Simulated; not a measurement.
# Ca2Ni2Ge2H2, PBE +U with spin-orbit coupling: a self-consistent calculation at fixed positions

Program: an electronic-structure code (development build), plane waves with its own PAW datasets. The cell matches entry 4118243 of the Crystallography Open Database, at 0.985 times its volume per atom.

## Input

Lengths are in Å, energies in eV and positions fractional. Keys for the starting density, mixing and convergence are left out.

```yaml
crystal:
  lattice:
    - [3.979813, 0.0, 0.0]
    - [0.0, 3.979813, 0.0]
    - [0.0, 0.0, 7.721465]
  atoms:
    - { symbol: Ca, position: [0.25, 0.25, 0.15473] }
    - { symbol: Ca, position: [0.75, 0.75, 0.84527] }
    - { symbol: Ni, position: [0.75, 0.25, 0.5], spin: 2, spin_axis: [0.0, 0.0, 1.0] }
    - { symbol: Ni, position: [0.25, 0.75, 0.5], spin: -2, spin_axis: [0.0, 0.0, 1.0] }
    - { symbol: Ge, position: [0.25, 0.25, 0.65441] }
    - { symbol: Ge, position: [0.75, 0.75, 0.34559] }
    - { symbol: H, position: [0.75, 0.25, 0.0] }
    - { symbol: H, position: [0.25, 0.75, 0.0] }
kpoints:
  mp_grid: { grid: [5, 5, 3], shift: [0.5, 0.5, 0.5] }
magnetization:
  noncollinear: true
  spin_orbit: true
scf:
  occupations: { method: gaussian, width: 0.0323 }
hamiltonian:
  pseudopotentials: { kind: paw_fr }
  xc: pbe
  hubbard:
    projectors: all-electron-ortho-atomic
    sites: [{ species: Ni, l: d, u_eff: 4.03 }]
basis:
  ecutwfc: 420
```

## Result

- Free energy: -23936.1968 eV per cell, -2992.0246 eV per atom (its zero depends on the PAW datasets)
- Energy extrapolated to zero smearing: -23936.1963 eV per cell
- Valence electrons: 86
- k-points at the start of the run: 15
- Spin: spinor wavefunctions, with every site's spin moment under 0.01 μB

Electrons near each atom are the smooth valence density's integral over a sphere (radii in Å: Ca 1.40, Ni 1.38, Ge 1.40, H 0.66). The spheres may overlap, only waves up to 11 Å⁻¹ are summed, and the values aren't ionic charges.

| Atom | Electrons |
|---|---|
| Ca 1 | 8.47 |
| Ca 2 | 8.47 |
| Ni 3 | 17.90 |
| Ni 4 | 17.90 |
| Ge 5 | 13.15 |
| Ge 6 | 13.15 |
| H 7 | 0.66 |
| H 8 | 0.66 |

Eigenvalues of the Hubbard occupation matrices (spin and orbital together):

- Ni 3 3d: 0.88 0.88 0.90 0.90 0.91 0.91 0.91 0.91 0.93 0.93
- Ni 4 3d: 0.88 0.88 0.90 0.90 0.91 0.91 0.91 0.91 0.93 0.93

Long-wave Fourier components of the smooth valence density, as its integral over the cell times exp(-iG·r), in electrons:

| h k l | d, Å | Re | Im |
|---|---|---|---|
| 0 0 1 | 7.721 | -37.2 | 0.00 |
| 0 0 2 | 3.861 | 19.1 | 0.00 |
| 0 1 1 | 3.538 | 6.87 | 0.00 |
| 0 1 -1 | 3.538 | -6.87 | 0.00 |
| 1 0 1 | 3.538 | 6.87 | 0.00 |
| 1 0 -1 | 3.538 | -6.87 | 0.00 |
| 1 1 0 | 2.814 | -1.19 | 0.00 |
| 1 -1 0 | 2.814 | 1.19 | 0.00 |
| 0 1 2 | 2.771 | -26.9 | 0.00 |
| 0 1 -2 | 2.771 | 26.9 | 0.00 |
| 1 0 2 | 2.771 | -26.9 | 0.00 |
| 1 0 -2 | 2.771 | 26.9 | 0.00 |
| 1 1 1 | 2.644 | -19.7 | 0.00 |
| 1 1 -1 | 2.644 | -19.7 | 0.00 |

This state isn't known to be the ground state.
